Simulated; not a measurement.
# CdSc, r2SCAN with spin-orbit coupling: a self-consistent calculation at fixed positions

Program: an electronic-structure code (development build), plane waves with its own PAW datasets. The cell is a known structure type with other elements put in, at an estimated volume. It was generated, and needn't be a real material.

## Input

Lengths are in Å, energies in eV and positions fractional. Keys for the starting density, mixing and convergence are left out.

```yaml
crystal:
  lattice:
    - [3.704592, 0.0, 0.0]
    - [0.0, 3.704592, 0.0]
    - [0.0, 0.0, 3.704592]
  atoms:
    - { symbol: Cd, position: [0.5, 0.5, 0.5] }
    - { symbol: Sc, position: [0.0, 0.0, 0.0] }
kpoints:
  mp_grid: { grid: [5, 5, 5], shift: [0.5, 0.5, 0.5] }
magnetization:
  noncollinear: true
  spin_orbit: true
scf:
  occupations: { method: fermi_dirac }
hamiltonian:
  pseudopotentials: { kind: paw_fr }
  xc: r2scan
basis:
  ecutwfc: 500
```

## Result

- Free energy: -10400.5175 eV per cell, -5200.2588 eV per atom (its zero depends on the PAW datasets)
- Energy extrapolated to zero smearing: -10400.4928 eV per cell
- Valence electrons: 31
- k-points at the start of the run: 10
- Spin: spinor wavefunctions, with every site's spin moment under 0.01 μB

Electrons near each atom are the smooth valence density's integral over a sphere (radii in Å: Cd 1.40, Sc 1.40). The spheres may overlap, only waves up to 11 Å⁻¹ are summed, and the values aren't ionic charges.

| Atom | Electrons |
|---|---|
| Cd 1 | 18.77 |
| Sc 2 | 9.23 |

Long-wave Fourier components of the smooth valence density, as its integral over the cell times exp(-iG·r), in electrons:

| h k l | d, Å | Re | Im |
|---|---|---|---|
| 0 0 1 | 3.705 | -7.98 | 0.00 |
| 0 1 0 | 3.705 | -7.98 | 0.00 |
| 1 0 0 | 3.705 | -7.98 | 0.00 |
| 0 1 1 | 2.619 | 17.6 | 0.00 |
| 0 1 -1 | 2.619 | 17.6 | 0.00 |
| 1 0 1 | 2.619 | 17.6 | 0.00 |
| 1 0 -1 | 2.619 | 17.6 | 0.00 |
| 1 1 0 | 2.619 | 17.6 | 0.00 |
| 1 -1 0 | 2.619 | 17.6 | 0.00 |
| 1 1 1 | 2.139 | -5.42 | 0.00 |
| 1 1 -1 | 2.139 | -5.42 | 0.00 |
| 1 -1 1 | 2.139 | -5.42 | 0.00 |
| 1 -1 -1 | 2.139 | -5.42 | 0.00 |
| 0 0 2 | 1.852 | 12.0 | 0.00 |

This state isn't known to be the ground state.
